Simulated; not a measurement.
# F2P2S6, a composed functional: a self-consistent calculation at fixed positions

Program: an electronic-structure code (development build), plane waves with its own PAW datasets. The cell is a known structure type with other elements put in, at an estimated volume, with no exact symmetry. It was generated, and needn't be a real material.

## Input

Lengths are in Å, energies in eV and positions fractional. Keys for the starting density, mixing and convergence are left out.

```yaml
crystal:
  lattice:
    - [5.29491056, 3.45752333, -0.01377431]
    - [5.22214343, -3.34208949, 0.01416367]
    - [3.59121011, 0.0605802, -5.07832035]
  atoms:
    - { symbol: F, position: [0.237872, 0.76343, 0.002041] }
    - { symbol: F, position: [0.753238, 0.253522, 0.99878] }
    - { symbol: P, position: [0.154616, 0.161471, 0.415262] }
    - { symbol: P, position: [0.846172, 0.851338, 0.574121] }
    - { symbol: S, position: [0.783592, 0.227758, 0.488048] }
    - { symbol: S, position: [0.223135, 0.765108, 0.503388] }
    - { symbol: S, position: [0.205835, 0.191636, 0.672652] }
    - { symbol: S, position: [0.80594, 0.793417, 0.331605] }
    - { symbol: S, position: [0.322092, 0.321125, 0.060514] }
    - { symbol: S, position: [0.676502, 0.682189, 0.942435] }
kpoints:
  mp_grid: { grid: [4, 4, 4], shift: [0.0, 0.0, 0.5] }
magnetization:
  spin_polarized: false
scf:
  occupations: { method: fermi_dirac, width: 0.0564 }
  lower_state_search: "off"
hamiltonian:
  pseudopotentials: { kind: paw }
  xc: { exchange: r2scan, correlation: pbesol }
basis:
  ecutwfc: 500
```

## Result

- Free energy: -8589.7811 eV per cell, -858.9781 eV per atom (its zero depends on the PAW datasets)
- Energy extrapolated to zero smearing: -8589.7376 eV per cell
- Valence electrons: 60
- k-points at the start of the run: 32
- Spin: not polarised

Electrons near each atom are the smooth valence density's integral over a sphere (radii in Å: F 0.96, P 1.39, S 1.32). The spheres may overlap, only waves up to 11 Å⁻¹ are summed, and the values aren't ionic charges.

| Atom | Electrons |
|---|---|
| F 1 | 6.57 |
| F 2 | 6.57 |
| P 3 | 6.15 |
| P 4 | 6.19 |
| S 5 | 5.62 |
| S 6 | 5.51 |
| S 7 | 5.45 |
| S 8 | 5.51 |
| S 9 | 5.46 |
| S 10 | 5.34 |

Long-wave Fourier components of the smooth valence density, as its integral over the cell times exp(-iG·r), in electrons:

| h k l | d, Å | Re | Im |
|---|---|---|---|
| 1 0 0 | 5.364 | 5.14 | -0.16 |
| 0 1 0 | 5.297 | 4.42 | 0.01 |
| 0 0 1 | 5.078 | 2.29 | -0.51 |
| 1 1 1 | 4.995 | 8.80 | -0.56 |
| 1 0 1 | 4.633 | -6.65 | -0.42 |
| 0 1 1 | 4.544 | -6.60 | 0.19 |
| 1 1 0 | 4.293 | 6.95 | -0.22 |
| 1 -1 0 | 3.399 | -1.00 | -0.93 |
| 0 1 -1 | 3.156 | -6.20 | -0.31 |
| 1 0 -1 | 3.155 | -6.82 | 0.18 |
| 2 1 1 | 3.143 | 6.91 | -0.04 |
| 1 1 2 | 3.109 | 18.3 | 0.02 |
| 1 2 1 | 3.088 | 7.13 | -0.35 |
| 2 0 1 | 2.841 | -3.63 | -0.97 |

This state isn't known to be the ground state.
